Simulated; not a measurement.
# Pt4Mn4, PBE: a self-consistent calculation at fixed positions

Program: an electronic-structure code (development build), plane waves with its own PAW datasets. The cell is a crystal's, with a point defect. It was generated, and needn't be a real material.

## Input

Lengths are in Å, energies in eV and positions fractional. Keys for the starting density, mixing and convergence are left out.

```yaml
crystal:
  lattice:
    - [3.806361, 0.034387, -0.022791]
    - [0.012441, 3.866194, 3.698247]
    - [-0.056333, -3.837895, 3.668857]
  atoms:
    - { symbol: Pt, position: [0.49363, 0.757017, 0.249618] }
    - { symbol: Mn, position: [0.516964, 0.238972, 0.753083] }
    - { symbol: Pt, position: [0.991364, 0.49559, 0.997438] }
    - { symbol: Pt, position: [0.009179, 0.009354, 0.499564] }
    - { symbol: Pt, position: [0.504248, 0.252062, 0.256043] }
    - { symbol: Mn, position: [0.493488, 0.749427, 0.74046] }
    - { symbol: Mn, position: [0.015487, 0.003691, 0.006586] }
    - { symbol: Mn, position: [0.994209, 0.500878, 0.492692] }
kpoints:
  mp_grid: { grid: [5, 4, 4], shift: [0.0, 0.5, 0.0] }
magnetization:
  spin_polarized: false
scf:
  occupations: { method: cold, width: 0.0632 }
  lower_state_search: "off"
hamiltonian:
  pseudopotentials: { kind: paw }
  xc: pbe
basis:
  ecutwfc: 420
```

## Result

- Free energy: -65686.8759 eV per cell, -8210.8595 eV per atom (its zero depends on the PAW datasets)
- Energy extrapolated to zero smearing: -65686.8753 eV per cell
- Valence electrons: 132
- k-points at the start of the run: 40
- Spin: not polarised

Electrons near each atom are the smooth valence density's integral over a sphere (radii in Å: Pt 1.40, Mn 1.40). The spheres may overlap, only waves up to 11 Å⁻¹ are summed, and the values aren't ionic charges.

| Atom | Electrons |
|---|---|
| Pt 1 | 17.28 |
| Mn 2 | 14.74 |
| Pt 3 | 17.20 |
| Pt 4 | 17.27 |
| Pt 5 | 17.30 |
| Mn 6 | 14.65 |
| Mn 7 | 14.76 |
| Mn 8 | 14.75 |

Long-wave Fourier components of the smooth valence density, as its integral over the cell times exp(-iG·r), in electrons:

| h k l | d, Å | Re | Im |
|---|---|---|---|
| 0 1 0 | 5.345 | 1.31 | -1.52 |
| 0 0 1 | 5.303 | -1.06 | -4.83 |
| 0 1 -1 | 3.852 | -2.39 | -0.53 |
| 1 0 0 | 3.806 | -0.01 | -0.16 |
| 0 1 1 | 3.683 | -2.13 | -0.16 |
| 1 0 -1 | 3.123 | 1.68 | -0.57 |
| 1 1 0 | 3.106 | 1.16 | -3.84 |
| 1 -1 0 | 3.095 | -3.38 | -1.40 |
| 1 0 1 | 3.062 | -0.09 | 0.17 |
| 1 1 -1 | 2.732 | -0.11 | -0.47 |
| 1 -1 1 | 2.683 | -0.28 | -2.20 |
| 0 2 0 | 2.672 | 0.03 | -1.45 |
| 1 -1 -1 | 2.663 | 0.16 | 0.30 |
| 0 0 2 | 2.652 | 0.02 | 0.35 |

This state isn't known to be the ground state.
